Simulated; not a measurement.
# ScCNCl, a composed functional: a self-consistent calculation at fixed positions

Program: an electronic-structure code (development build), plane waves with its own PAW datasets. The system is an isolated atom, molecule or cluster in a periodic box.

## Input

Lengths are in Å, energies in eV and positions fractional. Keys for the starting density, mixing and convergence are left out.

```yaml
crystal:
  lattice:
    - [16.519667, 0.0, 0.0]
    - [0.0, 16.519667, 0.0]
    - [0.0, 0.0, 16.519667]
  atoms:
    - { symbol: Sc, position: [0.5, 0.5, 0.5] }
    - { symbol: C, position: [0.613066035, 0.5, 0.57843736] }
    - { symbol: "N", position: [0.670761376, 0.5, 0.618462378] }
    - { symbol: Cl, position: [0.372185626, 0.5, 0.588668732] }
kpoints:
  mp_grid: { grid: [1, 1, 1], shift: [0.0, 0.0, 0.0] }
magnetization:
  spin_polarized: false
scf:
  occupations: { method: fermi_dirac }
  lower_state_search: "off"
hamiltonian:
  pseudopotentials: { kind: paw }
  xc: { exchange: { b88: 0.6, pbe: 0.4 }, correlation: pbe }
basis:
  ecutwfc: 420
```

## Result

- Free energy: -3855.6612 eV per cell, -963.9153 eV per atom (its zero depends on the PAW datasets)
- Energy extrapolated to zero smearing: -3855.5425 eV per cell
- Valence electrons: 27
- k-points at the start of the run: 1
- Spin: not polarised

Electrons near each atom are the smooth valence density's integral over a sphere (radii in Å: Sc 1.40, C 1.06, N 1.02, Cl 1.28). The spheres may overlap, only waves up to 11 Å⁻¹ are summed, and the values aren't ionic charges.

| Atom | Electrons |
|---|---|
| Sc 1 | 9.32 |
| C 2 | 4.62 |
| N 3 | 5.21 |
| Cl 4 | 6.13 |

Long-wave Fourier components of the smooth valence density, as its integral over the cell times exp(-iG·r), in electrons:

| h k l | d, Å | Re | Im |
|---|---|---|---|
| 0 0 1 | 16.520 | -23.5 | 9.28 |
| 0 1 0 | 16.520 | -26.4 | 0.00 |
| 1 0 0 | 16.520 | -20.5 | 2.03 |
| 0 1 1 | 11.681 | 23.0 | -9.09 |
| 0 1 -1 | 11.681 | 23.0 | 9.09 |
| 1 0 1 | 11.681 | 16.8 | -6.97 |
| 1 0 -1 | 11.681 | 20.0 | 4.42 |
| 1 1 0 | 11.681 | 20.1 | -2.03 |
| 1 -1 0 | 11.681 | 20.1 | -2.03 |
| 1 1 1 | 9.538 | -16.4 | 6.86 |
| 1 1 -1 | 9.538 | -19.6 | -4.28 |
| 1 -1 1 | 9.538 | -16.4 | 6.86 |
| 1 -1 -1 | 9.538 | -19.6 | -4.28 |
| 0 0 2 | 8.260 | 14.9 | -14.2 |

This state isn't known to be the ground state.
